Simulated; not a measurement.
# Ag4Br4, LDA with spin-orbit coupling: a self-consistent calculation at fixed positions

Program: an electronic-structure code (development build), plane waves with its own PAW datasets. The cell is strained, with displaced atoms. It was generated, and needn't be a real material.

## Input

Lengths are in Å, energies in eV and positions fractional. Keys for the starting density, mixing and convergence are left out.

```yaml
crystal:
  lattice:
    - [-2.774665, 2.794507, 5.770986]
    - [2.876944, -2.857838, 5.853791]
    - [2.883201, 2.883569, 0.009737]
  atoms:
    - { symbol: Ag, position: [0.257546, 0.241601, 0.001824] }
    - { symbol: Ag, position: [0.222635, 0.762044, 0.535714] }
    - { symbol: Ag, position: [0.724908, 0.251474, 0.528239] }
    - { symbol: Ag, position: [0.75937, 0.75067, 0.005479] }
    - { symbol: Br, position: [0.01698, 0.994725, 0.001707] }
    - { symbol: Br, position: [0.981176, 0.506228, 0.518723] }
    - { symbol: Br, position: [0.497806, 0.028156, 0.500373] }
    - { symbol: Br, position: [0.507968, 0.498851, 0.034277] }
kpoints:
  mp_grid: { grid: [3, 3, 5], shift: [0.0, 0.5, 0.5] }
magnetization:
  noncollinear: true
  spin_orbit: true
scf:
  occupations: { method: gaussian, width: 0.0169 }
hamiltonian:
  pseudopotentials: { kind: paw_fr }
  xc: lda
basis:
  ecutwfc: 420
```

## Result

- Free energy: -40619.9525 eV per cell, -5077.4941 eV per atom (its zero depends on the PAW datasets)
- Energy extrapolated to zero smearing: -40619.9525 eV per cell
- Valence electrons: 104
- k-points at the start of the run: 23
- Spin: spinor wavefunctions, with every site's spin moment under 0.01 μB

Electrons near each atom are the smooth valence density's integral over a sphere (radii in Å: Ag 1.40, Br 1.40). The spheres may overlap, only waves up to 11 Å⁻¹ are summed, and the values aren't ionic charges.

| Atom | Electrons |
|---|---|
| Ag 1 | 17.91 |
| Ag 2 | 17.91 |
| Ag 3 | 17.94 |
| Ag 4 | 17.89 |
| Br 5 | 6.08 |
| Br 6 | 6.05 |
| Br 7 | 6.09 |
| Br 8 | 6.05 |

Long-wave Fourier components of the smooth valence density, as its integral over the cell times exp(-iG·r), in electrons:

| h k l | d, Å | Re | Im |
|---|---|---|---|
| 0 1 0 | 6.649 | 2.01 | -0.67 |
| 1 0 0 | 6.523 | 0.37 | 0.31 |
| 1 1 0 | 5.811 | -0.15 | 4.89 |
| 0 0 1 | 4.078 | 0.54 | 4.85 |
| 1 -1 0 | 3.996 | 0.65 | -10.7 |
| 1 2 0 | 3.514 | 0.11 | 1.48 |
| 0 1 1 | 3.480 | -0.34 | 1.29 |
| 0 1 -1 | 3.472 | 0.33 | 0.25 |
| 1 0 1 | 3.462 | 1.02 | 0.50 |
| 2 1 0 | 3.459 | -1.63 | -1.58 |
| 1 0 -1 | 3.453 | -0.84 | -2.00 |
| 1 1 1 | 3.345 | -40.7 | 1.68 |
| 1 1 -1 | 3.330 | -39.4 | -7.97 |
| 0 2 0 | 3.325 | -40.6 | -0.19 |

This state isn't known to be the ground state.
